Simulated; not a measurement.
# AlS8Mo4, PBE: a self-consistent calculation at fixed positions

Program: an electronic-structure code (development build), plane waves with its own PAW datasets. The cell matches entry 8104190 of the Crystallography Open Database, at 0.994 times its volume per atom.

## Input

Lengths are in Å, energies in eV and positions fractional. Keys for the starting density, mixing and convergence are left out.

```yaml
crystal:
  lattice:
    - [0.0, 4.848646, 4.848646]
    - [4.848646, 0.0, 4.848646]
    - [4.848646, 4.848646, 0.0]
  atoms:
    - { symbol: Al, position: [0.0, 0.0, 0.0] }
    - { symbol: S, position: [0.6345, 0.6345, 0.6345] }
    - { symbol: S, position: [0.0965, 0.6345, 0.6345] }
    - { symbol: S, position: [0.6345, 0.6345, 0.0965] }
    - { symbol: S, position: [0.6345, 0.0965, 0.6345] }
    - { symbol: S, position: [0.1337, 0.1337, 0.1337] }
    - { symbol: S, position: [0.5989, 0.1337, 0.1337] }
    - { symbol: S, position: [0.1337, 0.1337, 0.5989] }
    - { symbol: S, position: [0.1337, 0.5989, 0.1337] }
    - { symbol: Mo, position: [0.3972, 0.3972, 0.3972] }
    - { symbol: Mo, position: [0.8084, 0.3972, 0.3972] }
    - { symbol: Mo, position: [0.3972, 0.3972, 0.8084] }
    - { symbol: Mo, position: [0.3972, 0.8084, 0.3972] }
kpoints:
  mp_grid: { grid: [3, 3, 3], shift: [0.0, 0.0, 0.0] }
magnetization:
  spin_polarized: false
scf:
  occupations: { method: fermi_dirac }
  lower_state_search: "off"
hamiltonian:
  pseudopotentials: { kind: paw }
  xc: pbe
basis:
  ecutwfc: 420
```

## Result

- Free energy: -27589.2250 eV per cell, -2122.2481 eV per atom (its zero depends on the PAW datasets)
- Energy extrapolated to zero smearing: -27589.1120 eV per cell
- Valence electrons: 107
- k-points at the start of the run: 4
- Spin: not polarised

Electrons near each atom are the smooth valence density's integral over a sphere (radii in Å: Al 1.40, S 1.32, Mo 1.40). The spheres may overlap, only waves up to 11 Å⁻¹ are summed, and the values aren't ionic charges.

| Atom | Electrons |
|---|---|
| Al 1 | 2.57 |
| S 2 | 5.59 |
| S 3 | 5.59 |
| S 4 | 5.59 |
| S 5 | 5.59 |
| S 6 | 5.49 |
| S 7 | 5.49 |
| S 8 | 5.49 |
| S 9 | 5.49 |
| Mo 10 | 12.94 |
| Mo 11 | 12.94 |
| Mo 12 | 12.94 |
| Mo 13 | 12.94 |

Long-wave Fourier components of the smooth valence density, as its integral over the cell times exp(-iG·r), in electrons:

| h k l | d, Å | Re | Im |
|---|---|---|---|
| 0 0 1 | 5.599 | -21.7 | -9.92 |
| 0 1 0 | 5.599 | -21.7 | -9.92 |
| 1 0 0 | 5.599 | -21.7 | -9.92 |
| 1 1 1 | 5.599 | -21.7 | 9.92 |
| 0 1 1 | 4.849 | 9.64 | 0.00 |
| 1 0 1 | 4.849 | 9.64 | 0.00 |
| 1 1 0 | 4.849 | 9.64 | 0.00 |
| 1 2 1 | 3.429 | 3.73 | 0.00 |
| 2 1 1 | 3.429 | 3.73 | 0.00 |
| 0 1 -1 | 3.429 | 3.73 | 0.00 |
| 1 0 -1 | 3.429 | 3.73 | 0.00 |
| 1 1 2 | 3.429 | 3.73 | 0.00 |
| 1 -1 0 | 3.429 | 3.73 | 0.00 |
| 0 1 2 | 2.924 | 7.17 | -10.2 |

This state isn't known to be the ground state.
